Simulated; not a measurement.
# Pt2O4, PBEsol: a self-consistent calculation at fixed positions

Program: an electronic-structure code (development build), plane waves with its own PAW datasets. The cell is a known structure type with other elements put in, then strained and with its atoms displaced. It was generated, and needn't be a real material.

## Input

Lengths are in Å, energies in eV and positions fractional. Keys for the starting density, mixing and convergence are left out.

```yaml
crystal:
  lattice:
    - [4.655916, -0.104206, 0.049459]
    - [-0.104206, 4.475087, 0.046391]
    - [0.034677, 0.032526, 3.1032]
  atoms:
    - { symbol: Pt, position: [0.001332, 0.00833, 0.021036] }
    - { symbol: Pt, position: [0.455571, 0.507398, 0.500606] }
    - { symbol: O, position: [0.295786, 0.329642, 0.987683] }
    - { symbol: O, position: [0.197581, 0.804733, 0.52887] }
    - { symbol: O, position: [0.707829, 0.700426, 0.016997] }
    - { symbol: O, position: [0.786484, 0.238462, 0.50949] }
kpoints:
  mp_grid: { grid: [4, 4, 6], shift: [0.0, 0.5, 0.5] }
magnetization:
  spin_polarized: false
scf:
  occupations: { method: fermi_dirac }
  lower_state_search: "off"
hamiltonian:
  pseudopotentials: { kind: paw }
  xc: pbesol
basis:
  ecutwfc: 420
```

## Result

- Free energy: -27002.5233 eV per cell, -4500.4206 eV per atom (its zero depends on the PAW datasets)
- Energy extrapolated to zero smearing: -27002.4719 eV per cell
- Valence electrons: 60
- k-points at the start of the run: 48
- Spin: not polarised

Electrons near each atom are the smooth valence density's integral over a sphere (radii in Å: Pt 1.40, O 0.95). The spheres may overlap, only waves up to 11 Å⁻¹ are summed, and the values aren't ionic charges.

| Atom | Electrons |
|---|---|
| Pt 1 | 17.47 |
| Pt 2 | 17.96 |
| O 3 | 5.89 |
| O 4 | 5.78 |
| O 5 | 5.69 |
| O 6 | 5.60 |

Long-wave Fourier components of the smooth valence density, as the integral over the cell of the density times exp(-iG·r), in electrons:

| h k l | d, Å | Re | Im |
|---|---|---|---|
| 1 0 0 | 4.651 | 0.62 | -3.75 |
| 0 1 0 | 4.471 | -1.95 | 0.01 |
| 1 -1 0 | 3.300 | 23.4 | 3.42 |
| 1 1 0 | 3.152 | 23.7 | 1.81 |
| 0 0 1 | 3.102 | -0.08 | -0.46 |
| 1 0 1 | 2.608 | 14.9 | 1.39 |
| 0 1 1 | 2.575 | 13.7 | -1.37 |
| 1 0 -1 | 2.554 | 12.3 | 3.22 |
| 0 1 -1 | 2.523 | 13.0 | 0.61 |
| 2 0 0 | 2.326 | 2.91 | 3.69 |
| 1 -1 1 | 2.260 | 13.4 | -2.29 |
| 1 -1 -1 | 2.260 | 12.8 | 1.28 |
| 1 1 1 | 2.245 | -12.3 | -1.13 |
| 0 2 0 | 2.235 | 4.69 | 1.06 |

This state isn't known to be the ground state.
